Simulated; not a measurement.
# Pt4Eu2, a composed functional: a self-consistent calculation at fixed positions

Program: an electronic-structure code (development build), plane waves with its own PAW datasets. The cell matches entry 1524328 of the Crystallography Open Database, at 1.040 times its volume per atom.

## Input

Lengths are in Å, energies in eV and positions fractional. Keys for the starting density, mixing and convergence are left out.

```yaml
crystal:
  lattice:
    - [0.0, 3.87120508, 3.87120508]
    - [3.87120508, 0.0, 3.87120508]
    - [3.87120508, 3.87120508, 0.0]
  atoms:
    - { symbol: Pt, position: [0.625, 0.625, 0.625] }
    - { symbol: Pt, position: [0.125, 0.625, 0.625] }
    - { symbol: Pt, position: [0.625, 0.625, 0.125] }
    - { symbol: Pt, position: [0.625, 0.125, 0.625] }
    - { symbol: Eu, position: [0.0, 0.0, 0.0], spin: 7.0 }
    - { symbol: Eu, position: [0.25, 0.25, 0.25], spin: 7.0 }
kpoints:
  mp_grid: { grid: [4, 4, 4], shift: [0, 0, 0] }
magnetization:
  spin_polarized: true
scf:
  occupations: { method: gaussian, width: 0.0187 }
hamiltonian:
  pseudopotentials: { kind: paw }
  xc: { preset: r2scan0, exx: 0.072 }
basis:
  ecutwfc: 500
```

## Result

- Free energy: -67708.4923 eV per cell, -11284.7487 eV per atom (its zero depends on the PAW datasets)
- Energy extrapolated to zero smearing: -67708.4923 eV per cell
- Valence electrons: 106
- k-points at the start of the run: 8
- Spin: collinear
- Total spin moment of the cell: about 14.1 μB

Electrons near each atom are the smooth valence density's integral over a sphere (radii in Å: Pt 1.40, Eu 1.40). The spheres may overlap, only waves up to 11 Å⁻¹ are summed, and the values aren't ionic charges. The spin moments are the program's own, from other spheres that don't overlap.

| Atom | Electrons | Spin moment, μB |
|---|---|---|
| Pt 1 | 17.11 | -0.04 |
| Pt 2 | 17.11 | -0.04 |
| Pt 3 | 17.11 | -0.04 |
| Pt 4 | 17.11 | -0.04 |
| Eu 5 | 14.90 | 6.88 |
| Eu 6 | 14.90 | 6.88 |

Long-wave Fourier components of the smooth valence density, as its integral over the cell times exp(-iG·r), in electrons:

| h k l | d, Å | Re | Im |
|---|---|---|---|
| 0 0 1 | 4.470 | -7.39 | 7.39 |
| 0 1 0 | 4.470 | -7.39 | 7.39 |
| 1 0 0 | 4.470 | -7.39 | 7.39 |
| 1 1 1 | 4.470 | -7.39 | -7.39 |
| 0 1 -1 | 2.737 | 17.8 | 0.00 |
| 1 0 -1 | 2.737 | 17.8 | 0.00 |
| 1 1 2 | 2.737 | 17.8 | 0.00 |
| 1 2 1 | 2.737 | 17.8 | 0.00 |
| 1 -1 0 | 2.737 | 17.8 | 0.00 |
| 2 1 1 | 2.737 | 17.8 | 0.00 |
| 0 1 2 | 2.334 | 19.1 | 19.1 |
| 0 2 1 | 2.334 | 19.1 | 19.1 |
| 1 0 2 | 2.334 | 19.1 | 19.1 |
| 1 1 -1 | 2.334 | 19.1 | -19.1 |

This state isn't known to be the ground state.
